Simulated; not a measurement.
# Sr6Pt2, a composed functional: a self-consistent calculation at fixed positions

Program: an electronic-structure code (development build), plane waves with its own PAW datasets. The cell is a known structure type with other elements put in, at an estimated volume. It was generated, and needn't be a real material.

## Input

Lengths are in Å, energies in eV and positions fractional. Keys for the starting density, mixing and convergence are left out.

```yaml
crystal:
  lattice:
    - [6.243079, 0.0, 0.0]
    - [0.0, 6.243079, 0.0]
    - [0.0, 0.0, 6.243079]
  atoms:
    - { symbol: Sr, position: [0.25, 0.0, 0.5] }
    - { symbol: Sr, position: [0.5, 0.75, 0.0] }
    - { symbol: Sr, position: [0.75, 0.0, 0.5] }
    - { symbol: Sr, position: [0.5, 0.25, 0.0] }
    - { symbol: Sr, position: [0.0, 0.5, 0.75] }
    - { symbol: Sr, position: [0.0, 0.5, 0.25] }
    - { symbol: Pt, position: [0.0, 0.0, 0.0] }
    - { symbol: Pt, position: [0.5, 0.5, 0.5] }
kpoints:
  mp_grid: { grid: [2, 2, 2], shift: [0, 0, 0] }
magnetization:
  spin_polarized: false
scf:
  occupations: { method: fermi_dirac, width: 0.0872 }
hamiltonian:
  pseudopotentials: { kind: paw }
  xc: { preset: r2scan0, exx: 0.25 }
basis:
  ecutwfc: 500
```

## Result

The hybrid ran on the mesh above. Its free energy and density were then corrected to a 3×3×3 mesh, by adding the change that an r2SCAN run showed between the two meshes.

- Free energy: -46394.7604 eV per cell, -5799.3450 eV per atom (its zero depends on the PAW datasets)
- Valence electrons: 96
- k-points at the start of the run: 4
- Spin: not polarised

Electrons near each atom are the smooth valence density's integral over a sphere (radii in Å: Sr 1.40, Pt 1.40). The spheres may overlap, only waves up to 11 Å⁻¹ are summed, and the values aren't ionic charges.

| Atom | Electrons |
|---|---|
| Sr 1 | 8.09 |
| Sr 2 | 8.09 |
| Sr 3 | 8.09 |
| Sr 4 | 8.09 |
| Sr 5 | 8.09 |
| Sr 6 | 8.09 |
| Pt 7 | 16.84 |
| Pt 8 | 16.84 |

Long-wave Fourier components of the smooth valence density, as its integral over the cell times exp(-iG·r), in electrons:

| h k l | d, Å | Re | Im |
|---|---|---|---|
| 0 1 1 | 4.415 | 15.6 | 0.00 |
| 0 1 -1 | 4.415 | 15.6 | 0.00 |
| 1 0 1 | 4.415 | 15.6 | 0.00 |
| 1 0 -1 | 4.415 | 15.6 | 0.00 |
| 1 1 0 | 4.415 | 15.6 | 0.00 |
| 1 -1 0 | 4.415 | 15.6 | 0.00 |
| 0 0 2 | 3.122 | 32.1 | 0.00 |
| 0 2 0 | 3.122 | 32.1 | 0.00 |
| 2 0 0 | 3.122 | 32.1 | 0.00 |
| 0 1 2 | 2.792 | 16.9 | 0.00 |
| 0 1 -2 | 2.792 | 16.9 | 0.00 |
| 0 2 1 | 2.792 | -16.9 | 0.00 |
| 0 2 -1 | 2.792 | -16.9 | 0.00 |
| 1 0 2 | 2.792 | -16.9 | 0.00 |

This state isn't known to be the ground state.
